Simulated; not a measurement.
# TbO2, PBE +U with spin-orbit coupling: a self-consistent calculation at fixed positions

Program: an electronic-structure code (development build), plane waves with its own PAW datasets. The cell is a known structure type with other elements put in, at an estimated volume. It was generated, and needn't be a real material.

## Input

Lengths are in Å, energies in eV and positions fractional. Keys for the starting density, mixing and convergence are left out.

```yaml
crystal:
  lattice:
    - [0.0, 2.63364417, 2.63364417]
    - [2.63364417, 0.0, 2.63364417]
    - [2.63364417, 2.63364417, 0.0]
  atoms:
    - { symbol: Tb, position: [0.0, 0.0, 0.0] }
    - { symbol: O, position: [0.25, 0.25, 0.25] }
    - { symbol: O, position: [0.75, 0.75, 0.75] }
kpoints:
  mp_grid: { grid: [6, 6, 6], shift: [0.0, 0.0, 0.0] }
magnetization:
  noncollinear: true
  spin_orbit: true
scf:
  occupations: { method: fermi_dirac, width: 0.0218 }
hamiltonian:
  pseudopotentials: { kind: paw_fr }
  xc: pbe
  hubbard:
    projectors: all-electron-ortho-atomic
    sites: [{ species: Tb, l: f, u: 3.66, j: 0.88 }]
basis:
  ecutwfc: 420
```

## Result

- Free energy: -11089.7725 eV per cell, -3696.5908 eV per atom (its zero depends on the PAW datasets)
- Energy extrapolated to zero smearing: -11089.7672 eV per cell
- Valence electrons: 31
- k-points at the start of the run: 112 (the crystal's symmetry wasn't imposed)
- Spin: spinor wavefunctions, with every site's spin moment under 0.01 μB

Electrons near each atom are the smooth valence density's integral over a sphere (radii in Å: Tb 1.40, O 0.95). The spheres may overlap, only waves up to 11 Å⁻¹ are summed, and the values aren't ionic charges.

| Atom | Electrons |
|---|---|
| Tb 1 | 17.02 |
| O 2 | 5.66 |
| O 3 | 5.66 |

Eigenvalues of the Hubbard occupation matrices (spin and orbital together):

- Tb 1 4f: 0.02 0.02 0.02 0.02 0.04 0.04 0.92 0.92 0.99 0.99 1.00 1.00 1.00 1.00

Long-wave Fourier components of the smooth valence density, as its integral over the cell times exp(-iG·r), in electrons:

| h k l | d, Å | Re | Im |
|---|---|---|---|
| 0 0 1 | 3.041 | 11.7 | 0.00 |
| 0 1 0 | 3.041 | 11.7 | 0.00 |
| 1 0 0 | 3.041 | 11.7 | 0.00 |
| 1 1 1 | 3.041 | 11.7 | 0.00 |
| 0 1 1 | 2.634 | 2.10 | 0.00 |
| 1 0 1 | 2.634 | 2.10 | 0.00 |
| 1 1 0 | 2.634 | 2.10 | 0.00 |
| 0 1 -1 | 1.862 | 12.2 | 0.00 |
| 1 0 -1 | 1.862 | 12.2 | 0.00 |
| 1 1 2 | 1.862 | 12.3 | 0.00 |
| 1 2 1 | 1.862 | 12.3 | 0.00 |
| 1 -1 0 | 1.862 | 12.2 | 0.00 |
| 2 1 1 | 1.862 | 12.3 | 0.00 |
| 0 1 2 | 1.588 | 5.13 | 0.00 |

A later search on this cell and these settings reached a lower state, so the state above isn't the ground state. An open f shell has many self-consistent states, and a run often ends in a higher one.
